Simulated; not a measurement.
# CH4, r2SCAN: a self-consistent calculation at fixed positions

Program: an electronic-structure code (development build), plane waves with its own PAW datasets. The system is an isolated atom, molecule or cluster in a periodic box.

## Input

Lengths are in Å, energies in eV and positions fractional. Keys for the starting density, mixing and convergence are left out.

```yaml
crystal:
  lattice:
    - [9.094721, 0.0, 0.0]
    - [0.0, 9.25248, 0.0]
    - [0.0, 0.0, 9.074461]
  atoms:
    - { symbol: C, position: [0.521750558, 0.488637638, 0.483850175] }
    - { symbol: H, position: [0.414068415, 0.44662087, 0.510914118] }
    - { symbol: H, position: [0.57626108, 0.407008388, 0.41499288] }
    - { symbol: H, position: [0.585931585, 0.505508595, 0.58500712] }
    - { symbol: H, position: [0.507442781, 0.592991612, 0.434088558] }
kpoints:
  mp_grid: { grid: [1, 1, 1], shift: [0.0, 0.0, 0.0] }
magnetization:
  spin_polarized: false
scf:
  occupations: { method: fermi_dirac }
  lower_state_search: "off"
hamiltonian:
  pseudopotentials: { kind: paw }
  xc: r2scan
basis:
  ecutwfc: 500
```

## Result

- Free energy: -316.6588 eV per cell, -63.3318 eV per atom (its zero depends on the PAW datasets)
- Energy extrapolated to zero smearing: -316.6588 eV per cell
- Valence electrons: 8
- k-points at the start of the run: 1
- Spin: not polarised

Electrons near each atom are the smooth valence density's integral over a sphere (radii in Å: C 1.06, H 0.66). The spheres may overlap, only waves up to 11 Å⁻¹ are summed, and the values aren't ionic charges.

| Atom | Electrons |
|---|---|
| C 1 | 4.62 |
| H 2 | 0.89 |
| H 3 | 0.86 |
| H 4 | 0.86 |
| H 5 | 0.89 |

Long-wave Fourier components of the smooth valence density, as its integral over the cell times exp(-iG·r), in electrons:

| h k l | d, Å | Re | Im |
|---|---|---|---|
| 0 1 0 | 9.252 | -7.24 | -0.55 |
| 1 0 0 | 9.095 | -7.18 | 1.00 |
| 0 0 1 | 9.075 | -7.23 | -0.70 |
| 1 1 0 | 6.486 | 6.58 | -0.46 |
| 1 -1 0 | 6.486 | 6.44 | -1.34 |
| 0 1 1 | 6.479 | 6.49 | 1.05 |
| 0 1 -1 | 6.479 | 6.63 | -0.05 |
| 1 0 1 | 6.424 | 6.58 | -0.15 |
| 1 0 -1 | 6.424 | 6.43 | -1.51 |
| 1 1 1 | 5.277 | -5.95 | -0.29 |
| 1 1 -1 | 5.277 | -5.95 | 1.00 |
| 1 -1 1 | 5.277 | -5.95 | 0.72 |
| 1 -1 -1 | 5.277 | -5.78 | 1.58 |
| 0 2 0 | 4.626 | 5.38 | 0.91 |

This state isn't known to be the ground state.
